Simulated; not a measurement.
# Ti4F4O4, r2SCAN: a self-consistent calculation at fixed positions

Program: an electronic-structure code (development build), plane waves with its own PAW datasets. The cell is a known structure type with other elements put in, at an estimated volume. It was generated, and needn't be a real material.

## Input

Lengths are in Å, energies in eV and positions fractional. Keys for the starting density, mixing and convergence are left out.

```yaml
crystal:
  lattice:
    - [3.28626846, 3.28626846, 0.0]
    - [0.0, 3.28626846, 5.45436466]
    - [3.28626846, 0.0, 5.45436466]
  atoms:
    - { symbol: Ti, position: [0.14615, 0.35385, 0.85385] }
    - { symbol: Ti, position: [0.64615, 0.85385, 0.35385] }
    - { symbol: Ti, position: [0.35385, 0.64615, 0.14615] }
    - { symbol: Ti, position: [0.85385, 0.14615, 0.64615] }
    - { symbol: F, position: [0.4238, 0.0762, 0.5762] }
    - { symbol: F, position: [0.9238, 0.5762, 0.0762] }
    - { symbol: F, position: [0.0762, 0.9238, 0.4238] }
    - { symbol: F, position: [0.5762, 0.4238, 0.9238] }
    - { symbol: O, position: [0.0, 0.0, 0.0] }
    - { symbol: O, position: [0.5, 0.5, 0.5] }
    - { symbol: O, position: [0.0, 0.5, 0.5] }
    - { symbol: O, position: [0.5, 0.0, 0.0] }
kpoints:
  mp_grid: { grid: [4, 4, 4], shift: [0.0, 0.0, 0.0] }
magnetization:
  spin_polarized: true
scf:
  occupations: { method: fermi_dirac }
hamiltonian:
  pseudopotentials: { kind: paw }
  xc: r2scan
basis:
  ecutwfc: 500
```

## Result

- Free energy: -15543.8027 eV per cell, -1295.3169 eV per atom (its zero depends on the PAW datasets)
- Energy extrapolated to zero smearing: -15543.6928 eV per cell
- Valence electrons: 100
- k-points at the start of the run: 13
- Spin: collinear
- Total spin moment of the cell: about 4.0 μB

Electrons near each atom are the smooth valence density's integral over a sphere (radii in Å: Ti 1.40, F 0.96, O 0.95). The spheres may overlap, only waves up to 11 Å⁻¹ are summed, and the values aren't ionic charges. The spin moments are the program's own, from other spheres that don't overlap.

| Atom | Electrons | Spin moment, μB |
|---|---|---|
| Ti 1 | 11.35 | 0.76 |
| Ti 2 | 11.35 | 0.76 |
| Ti 3 | 11.35 | 0.76 |
| Ti 4 | 11.35 | 0.76 |
| F 5 | 6.74 | 0.01 |
| F 6 | 6.74 | 0.01 |
| F 7 | 6.74 | 0.01 |
| F 8 | 6.74 | 0.01 |
| O 9 | 5.88 | -0.06 |
| O 10 | 5.88 | -0.06 |
| O 11 | 5.88 | -0.06 |
| O 12 | 5.88 | -0.06 |

Long-wave Fourier components of the smooth valence density, as the integral over the cell of the density times exp(-iG·r), in electrons:

| h k l | d, Å | Re | Im |
|---|---|---|---|
| 0 1 1 | 5.454 | 18.0 | 0.00 |
| 1 1 2 | 2.815 | 0.00 | -9.28 |
| 1 -1 0 | 2.815 | 0.00 | 9.28 |
| 1 0 -1 | 2.815 | 0.00 | -9.28 |
| 1 2 1 | 2.815 | 0.00 | 9.28 |
| 0 2 2 | 2.727 | -12.8 | 0.00 |
| 0 1 -1 | 2.324 | -27.2 | 0.00 |
| 2 1 1 | 2.324 | -27.2 | 0.00 |
| 2 0 0 | 2.138 | 17.9 | 0.00 |
| 2 2 2 | 2.138 | 17.9 | 0.00 |
| 0 0 2 | 2.138 | 17.9 | 0.00 |
| 0 2 0 | 2.138 | 17.9 | 0.00 |
| 1 2 3 | 2.099 | 0.00 | -26.4 |
| 1 3 2 | 2.099 | 0.00 | 26.4 |

This state isn't known to be the ground state.
